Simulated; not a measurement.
# F6BiBr, r2SCAN: a self-consistent calculation at fixed positions

Program: an electronic-structure code (development build), plane waves with its own PAW datasets. The cell is a known structure type with other elements put in, at an estimated volume. It was generated, and needn't be a real material.

## Input

Lengths are in Å, energies in eV and positions fractional. Keys for the starting density, mixing and convergence are left out.

```yaml
crystal:
  lattice:
    - [5.043772, 0.0, 0.0]
    - [-0.571055, 5.01134, 0.0]
    - [-0.571055, -0.639827, 4.97033]
  atoms:
    - { symbol: F, position: [0.0778, 0.8089, 0.7042] }
    - { symbol: F, position: [0.7042, 0.0778, 0.8089] }
    - { symbol: F, position: [0.8089, 0.7042, 0.0778] }
    - { symbol: F, position: [0.9222, 0.1911, 0.2958] }
    - { symbol: F, position: [0.2958, 0.9222, 0.1911] }
    - { symbol: F, position: [0.1911, 0.2958, 0.9222] }
    - { symbol: Bi, position: [0.5, 0.5, 0.5] }
    - { symbol: Br, position: [0.0, 0.0, 0.0] }
kpoints:
  mp_grid: { grid: [4, 4, 4], shift: [0.0, 0.0, 0.0] }
magnetization:
  spin_polarized: false
scf:
  occupations: { method: gaussian, width: 0.1295 }
  lower_state_search: "off"
hamiltonian:
  pseudopotentials: { kind: paw }
  xc: r2scan
basis:
  ecutwfc: 500
```

## Result

- Free energy: -20050.3349 eV per cell, -2506.2919 eV per atom (its zero depends on the PAW datasets)
- Energy extrapolated to zero smearing: -20050.2987 eV per cell
- Valence electrons: 64
- k-points at the start of the run: 14
- Spin: not polarised

Electrons near each atom are the smooth valence density's integral over a sphere (radii in Å: F 0.96, Bi 1.40, Br 1.40). The spheres may overlap, only waves up to 11 Å⁻¹ are summed, and the values aren't ionic charges.

| Atom | Electrons |
|---|---|
| F 1 | 6.75 |
| F 2 | 6.75 |
| F 3 | 6.75 |
| F 4 | 6.75 |
| F 5 | 6.75 |
| F 6 | 6.75 |
| Bi 7 | 12.47 |
| Br 8 | 8.44 |

Long-wave Fourier components of the smooth valence density, as its integral over the cell times exp(-iG·r), in electrons:

| h k l | d, Å | Re | Im |
|---|---|---|---|
| 1 0 0 | 4.970 | 5.52 | 0.00 |
| 0 0 1 | 4.970 | 5.52 | 0.00 |
| 0 1 0 | 4.970 | 5.52 | 0.00 |
| 1 0 -1 | 3.763 | 12.5 | 0.00 |
| 0 1 -1 | 3.763 | 12.5 | 0.00 |
| 1 -1 0 | 3.763 | 12.5 | 0.00 |
| 1 0 1 | 3.310 | 10.9 | 0.00 |
| 1 1 0 | 3.310 | 10.9 | 0.00 |
| 0 1 1 | 3.310 | 10.9 | 0.00 |
| 1 1 -1 | 3.000 | -0.33 | 0.00 |
| 1 -1 1 | 3.000 | -0.33 | 0.00 |
| 1 -1 -1 | 3.000 | -0.33 | 0.00 |
| 1 1 1 | 2.561 | -29.8 | 0.00 |
| 2 0 0 | 2.485 | -2.00 | 0.00 |

This state isn't known to be the ground state.
